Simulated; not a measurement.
# Ti2Cu2P2O2, LDA +U: a self-consistent calculation at fixed positions

Program: an electronic-structure code (development build), plane waves with its own PAW datasets. The cell is a known structure type with other elements put in, then strained and with its atoms displaced. It was generated, and needn't be a real material.

## Input

Lengths are in Å, energies in eV and positions fractional. Keys for the starting density, mixing and convergence are left out.

```yaml
crystal:
  lattice:
    - [3.437804, 0.018488, -0.039381]
    - [0.018488, 3.54748, 0.030882]
    - [-0.085469, 0.067024, 7.473869]
  atoms:
    - { symbol: Ti, position: [0.25629, 0.284376, 0.686858], spin: 1.0 }
    - { symbol: Ti, position: [0.748246, 0.762852, 0.336755], spin: 1.0 }
    - { symbol: Cu, position: [0.810548, 0.253576, 0.011122], spin: 1.0 }
    - { symbol: Cu, position: [0.157154, 0.756802, 0.040789], spin: 1.0 }
    - { symbol: P, position: [0.293342, 0.198718, 0.194477] }
    - { symbol: P, position: [0.755997, 0.808452, 0.809731] }
    - { symbol: O, position: [0.674715, 0.285915, 0.507428] }
    - { symbol: O, position: [0.309007, 0.842104, 0.456922] }
kpoints:
  mp_grid: { grid: [5, 5, 3], shift: [0.5, 0.0, 0.5] }
magnetization:
  spin_polarized: true
  magnetic_field: -23.03
scf:
  occupations: { method: fermi_dirac }
hamiltonian:
  pseudopotentials: { kind: paw }
  xc: lda
  hubbard:
    projectors: all-electron-ortho-atomic
    sites:
      - { species: Cu, l: d, u_eff: 6.27 }
      - { species: Ti, l: d, u_eff: 4.89 }
basis:
  ecutwfc: 420
```

## Result

- Free energy: -20566.1234 eV per cell, -2570.7654 eV per atom (its zero depends on the PAW datasets)
- Energy extrapolated to zero smearing: -20566.0893 eV per cell
- Valence electrons: 84
- k-points at the start of the run: 38
- Spin: collinear
- Total spin moment of the cell: about -0.7 μB

Electrons near each atom are the smooth valence density's integral over a sphere (radii in Å: Ti 1.40, Cu 1.40, P 1.39, O 0.95). The spheres may overlap, only waves up to 11 Å⁻¹ are summed, and the values aren't ionic charges. The spin moments are the program's own, from other spheres that don't overlap.

| Atom | Electrons | Spin moment, μB |
|---|---|---|
| Ti 1 | 10.91 | -0.65 |
| Ti 2 | 11.49 | -0.02 |
| Cu 3 | 19.75 | 0.01 |
| Cu 4 | 19.84 | 0.01 |
| P 5 | 5.46 | 0.01 |
| P 6 | 4.99 | 0.06 |
| O 7 | 5.67 | 0.04 |
| O 8 | 5.74 | 0.02 |

Long-wave Fourier components of the smooth valence density, as its integral over the cell times exp(-iG·r), in electrons:

| h k l | d, Å | Re | Im |
|---|---|---|---|
| 0 0 1 | 7.471 | 17.5 | -6.40 |
| 0 0 2 | 3.736 | 25.1 | -6.37 |
| 0 1 0 | 3.547 | 2.50 | -0.61 |
| 1 0 0 | 3.437 | 9.37 | 1.28 |
| 0 1 1 | 3.227 | 13.4 | -3.52 |
| 0 1 -1 | 3.182 | -13.8 | 2.11 |
| 1 0 -1 | 3.150 | 11.2 | 2.68 |
| 1 0 1 | 3.095 | 23.1 | -0.82 |
| 0 1 2 | 2.595 | -7.70 | 1.18 |
| 1 0 -2 | 2.559 | 22.0 | 9.06 |
| 0 1 -2 | 2.550 | 9.86 | -3.55 |
| 1 0 2 | 2.501 | -3.98 | -0.12 |
| 0 0 3 | 2.490 | 25.8 | -16.9 |
| 1 1 0 | 2.482 | 15.5 | 1.76 |

This state isn't known to be the ground state.
